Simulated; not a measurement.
# B6Cd2Ge2, PBE: a self-consistent calculation at fixed positions

Program: an electronic-structure code (development build), plane waves with its own PAW datasets. The cell is a known structure type with other elements put in, at an estimated volume. It was generated, and needn't be a real material.

## Input

Lengths are in Å, energies in eV and positions fractional. Keys for the starting density, mixing and convergence are left out.

```yaml
crystal:
  lattice:
    - [2.493741, 4.319285, 0.0]
    - [-2.493741, 4.319285, 0.0]
    - [0.0, -2.87952, 4.868664]
  atoms:
    - { symbol: B, position: [0.5621, 0.9638, 0.7149] }
    - { symbol: B, position: [0.189, 0.5621, 0.7149] }
    - { symbol: B, position: [0.9638, 0.189, 0.7149] }
    - { symbol: B, position: [0.4379, 0.0362, 0.2851] }
    - { symbol: B, position: [0.811, 0.4379, 0.2851] }
    - { symbol: B, position: [0.0362, 0.811, 0.2851] }
    - { symbol: Cd, position: [0.36694, 0.36694, 0.10082] }
    - { symbol: Cd, position: [0.63306, 0.63306, 0.89918] }
    - { symbol: Ge, position: [0.15927, 0.15927, 0.47781] }
    - { symbol: Ge, position: [0.84073, 0.84073, 0.52219] }
kpoints:
  mp_grid: { grid: [4, 4, 4], shift: [0.0, 0.0, 0.5] }
magnetization:
  spin_polarized: false
scf:
  occupations: { method: fermi_dirac }
  lower_state_search: "off"
hamiltonian:
  pseudopotentials: { kind: paw }
  xc: pbe
basis:
  ecutwfc: 420
```

## Result

- Free energy: -26010.2460 eV per cell, -2601.0246 eV per atom (its zero depends on the PAW datasets)
- Energy extrapolated to zero smearing: -26010.2095 eV per cell
- Valence electrons: 86
- k-points at the start of the run: 12
- Spin: not polarised

Electrons near each atom are the smooth valence density's integral over a sphere (radii in Å: B 1.15, Cd 1.40, Ge 1.40). The spheres may overlap, only waves up to 11 Å⁻¹ are summed, and the values aren't ionic charges.

| Atom | Electrons |
|---|---|
| B 1 | 3.16 |
| B 2 | 3.16 |
| B 3 | 3.16 |
| B 4 | 3.16 |
| B 5 | 3.16 |
| B 6 | 3.16 |
| Cd 7 | 19.35 |
| Cd 8 | 19.35 |
| Ge 9 | 15.01 |
| Ge 10 | 15.01 |

Long-wave Fourier components of the smooth valence density, as its integral over the cell times exp(-iG·r), in electrons:

| h k l | d, Å | Re | Im |
|---|---|---|---|
| 0 0 1 | 4.869 | 0.77 | 0.00 |
| 1 0 0 | 4.142 | -7.51 | 0.00 |
| 0 1 0 | 4.142 | -7.51 | 0.00 |
| 1 1 -1 | 4.142 | -7.51 | 0.00 |
| 1 0 -1 | 3.718 | -13.5 | 0.00 |
| 1 1 0 | 3.718 | -13.5 | 0.00 |
| 0 1 -1 | 3.718 | -13.5 | 0.00 |
| 1 0 1 | 2.788 | -36.5 | 0.00 |
| 0 1 1 | 2.788 | -36.5 | 0.00 |
| 1 1 -2 | 2.788 | -36.5 | 0.00 |
| 2 1 -1 | 2.494 | 37.9 | 0.00 |
| 1 -1 0 | 2.494 | 37.9 | 0.00 |
| 1 2 -1 | 2.494 | 37.9 | 0.00 |
| 0 0 2 | 2.434 | 18.1 | 0.00 |

This state isn't known to be the ground state.
